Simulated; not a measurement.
# Cl2B5SiPr4, PBE: a self-consistent calculation at fixed positions

Program: an electronic-structure code (development build), plane waves with its own PAW datasets. The cell is a crystal's, with a point defect. It was generated, and needn't be a real material.

## Input

Lengths are in Å, energies in eV and positions fractional. Keys for the starting density, mixing and convergence are left out.

```yaml
crystal:
  lattice:
    - [3.895439, 0.027073, -0.022884]
    - [-1.924273, 3.36941, 0.028514]
    - [-0.090517, 0.077976, 15.780444]
  atoms:
    - { symbol: Cl, position: [0.00979, 0.008424, 0.503827] }
    - { symbol: Cl, position: [0.977243, 0.01369, 0.000357] }
    - { symbol: B, position: [0.655009, 0.817075, 0.251908] }
    - { symbol: B, position: [0.858875, 0.678603, 0.747271] }
    - { symbol: B, position: [0.210222, 0.871153, 0.247092] }
    - { symbol: B, position: [0.338467, 0.214341, 0.75307] }
    - { symbol: Si, position: [0.195028, 0.32535, 0.241854] }
    - { symbol: B, position: [0.828636, 0.211735, 0.747515] }
    - { symbol: Pr, position: [0.701856, 0.363876, 0.365012] }
    - { symbol: Pr, position: [0.354463, 0.651197, 0.878437] }
    - { symbol: Pr, position: [0.669359, 0.330484, 0.125081] }
    - { symbol: Pr, position: [0.343417, 0.685158, 0.63007] }
kpoints:
  mp_grid: { grid: [5, 5, 2], shift: [0.5, 0.0, 0.5] }
magnetization:
  spin_polarized: false
scf:
  occupations: { method: fermi_dirac }
  lower_state_search: "off"
hamiltonian:
  pseudopotentials: { kind: paw }
  xc: pbe
basis:
  ecutwfc: 420
```

## Result

- Free energy: -31316.2907 eV per cell, -2609.6909 eV per atom (its zero depends on the PAW datasets)
- Energy extrapolated to zero smearing: -31315.5374 eV per cell
- Valence electrons: 85
- k-points at the start of the run: 25
- Spin: not polarised

Electrons near each atom are the smooth valence density's integral over a sphere (radii in Å: Cl 1.28, B 1.15, Si 1.40, Pr 1.40). The spheres may overlap, only waves up to 11 Å⁻¹ are summed, and the values aren't ionic charges.

| Atom | Electrons |
|---|---|
| Cl 1 | 6.25 |
| Cl 2 | 6.30 |
| B 3 | 3.17 |
| B 4 | 2.88 |
| B 5 | 3.21 |
| B 6 | 2.84 |
| Si 7 | 4.68 |
| B 8 | 2.88 |
| Pr 9 | 10.63 |
| Pr 10 | 10.51 |
| Pr 11 | 10.64 |
| Pr 12 | 10.55 |

Long-wave Fourier components of the smooth valence density, as its integral over the cell times exp(-iG·r), in electrons:

| h k l | d, Å | Re | Im |
|---|---|---|---|
| 0 0 1 | 15.779 | 1.23 | -1.23 |
| 0 0 2 | 7.889 | -6.18 | -0.88 |
| 0 0 3 | 5.260 | 1.87 | 1.91 |
| 0 0 4 | 3.945 | -9.77 | -0.17 |
| 1 0 0 | 3.396 | -3.88 | 1.28 |
| 0 1 0 | 3.383 | -4.71 | -0.28 |
| 1 -1 0 | 3.355 | -2.72 | 1.07 |
| 1 0 -1 | 3.324 | -14.6 | 1.09 |
| 1 0 1 | 3.317 | 11.7 | -0.07 |
| 0 1 1 | 3.314 | -13.0 | -1.39 |
| 0 1 -1 | 3.301 | 12.1 | -1.20 |
| 1 -1 -1 | 3.292 | 14.3 | 0.68 |
| 1 -1 1 | 3.272 | -12.6 | 2.21 |
| 0 0 5 | 3.156 | -2.54 | 1.58 |

This state isn't known to be the ground state.
